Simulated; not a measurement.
# N2Zr2Si2S4Ge2, PBE: a self-consistent calculation at fixed positions

Program: an electronic-structure code (development build), plane waves with its own PAW datasets. The cell is a stack of two films. It was generated, and needn't be a real material.

## Input

Lengths are in Å, energies in eV and positions fractional. Keys for the starting density, mixing and convergence are left out.

```yaml
crystal:
  lattice:
    - [3.213955, -0.004693, 0.003633]
    - [1.602912, 2.780701, 0.00289]
    - [0.02505, 0.008547, 22.136788]
  atoms:
    - { symbol: "N", position: [0.957928, 0.492238, 0.095702] }
    - { symbol: "N", position: [0.180837, 0.932346, 0.206174] }
    - { symbol: Zr, position: [0.236264, 0.855461, 0.033244] }
    - { symbol: Zr, position: [0.539368, 0.234371, 0.160463] }
    - { symbol: Si, position: [0.129857, 0.736837, 0.589726] }
    - { symbol: Si, position: [0.514421, 0.057671, 0.954764] }
    - { symbol: S, position: [0.762292, 0.340764, 0.530807] }
    - { symbol: S, position: [0.703739, 0.432662, 0.88595] }
    - { symbol: S, position: [0.840619, 0.35526, 0.662037] }
    - { symbol: S, position: [0.857333, 0.32393, 0.295009] }
    - { symbol: Ge, position: [0.747078, 0.347773, 0.403378] }
    - { symbol: Ge, position: [0.807566, 0.351062, 0.762792] }
kpoints:
  mp_grid: { grid: [6, 6, 1], shift: [0.0, 0.0, 0.0] }
magnetization:
  spin_polarized: false
scf:
  occupations: { method: fermi_dirac }
  lower_state_search: "off"
hamiltonian:
  pseudopotentials: { kind: paw }
  xc: pbe
basis:
  ecutwfc: 420
```

## Result

- Free energy: -22606.1047 eV per cell, -1883.8421 eV per atom (its zero depends on the PAW datasets)
- Energy extrapolated to zero smearing: -22606.0055 eV per cell
- Valence electrons: 94
- k-points at the start of the run: 20
- Spin: not polarised

Electrons near each atom are the smooth valence density's integral over a sphere (radii in Å: N 1.02, Zr 1.40, Si 1.40, S 1.32, Ge 1.40). The spheres may overlap, only waves up to 11 Å⁻¹ are summed, and the values aren't ionic charges.

| Atom | Electrons |
|---|---|
| N 1 | 4.92 |
| N 2 | 4.91 |
| Zr 3 | 10.56 |
| Zr 4 | 10.49 |
| Si 5 | 3.79 |
| Si 6 | 3.94 |
| S 7 | 5.59 |
| S 8 | 5.41 |
| S 9 | 5.52 |
| S 10 | 4.99 |
| Ge 11 | 12.58 |
| Ge 12 | 12.74 |

Long-wave Fourier components of the smooth valence density, as its integral over the cell times exp(-iG·r), in electrons:

| h k l | d, Å | Re | Im |
|---|---|---|---|
| 0 0 1 | 22.137 | 7.39 | -6.58 |
| 0 0 2 | 11.068 | -2.28 | -6.83 |
| 0 0 3 | 7.379 | -1.83 | -17.1 |
| 0 0 4 | 5.534 | -0.96 | 3.39 |
| 0 0 5 | 4.427 | 13.6 | 8.53 |
| 0 0 6 | 3.689 | -10.3 | -7.82 |
| 0 0 7 | 3.162 | 0.64 | -7.05 |
| 1 0 0 | 2.787 | 4.64 | 19.1 |
| 0 1 0 | 2.783 | -12.1 | -20.9 |
| 1 1 0 | 2.780 | 22.0 | -19.8 |
| 0 0 8 | 2.767 | 4.61 | -25.3 |
| 1 0 1 | 2.765 | -9.10 | -9.07 |
| 1 0 -1 | 2.764 | 5.27 | -17.1 |
| 0 1 1 | 2.762 | 8.02 | 2.63 |

This state isn't known to be the ground state.
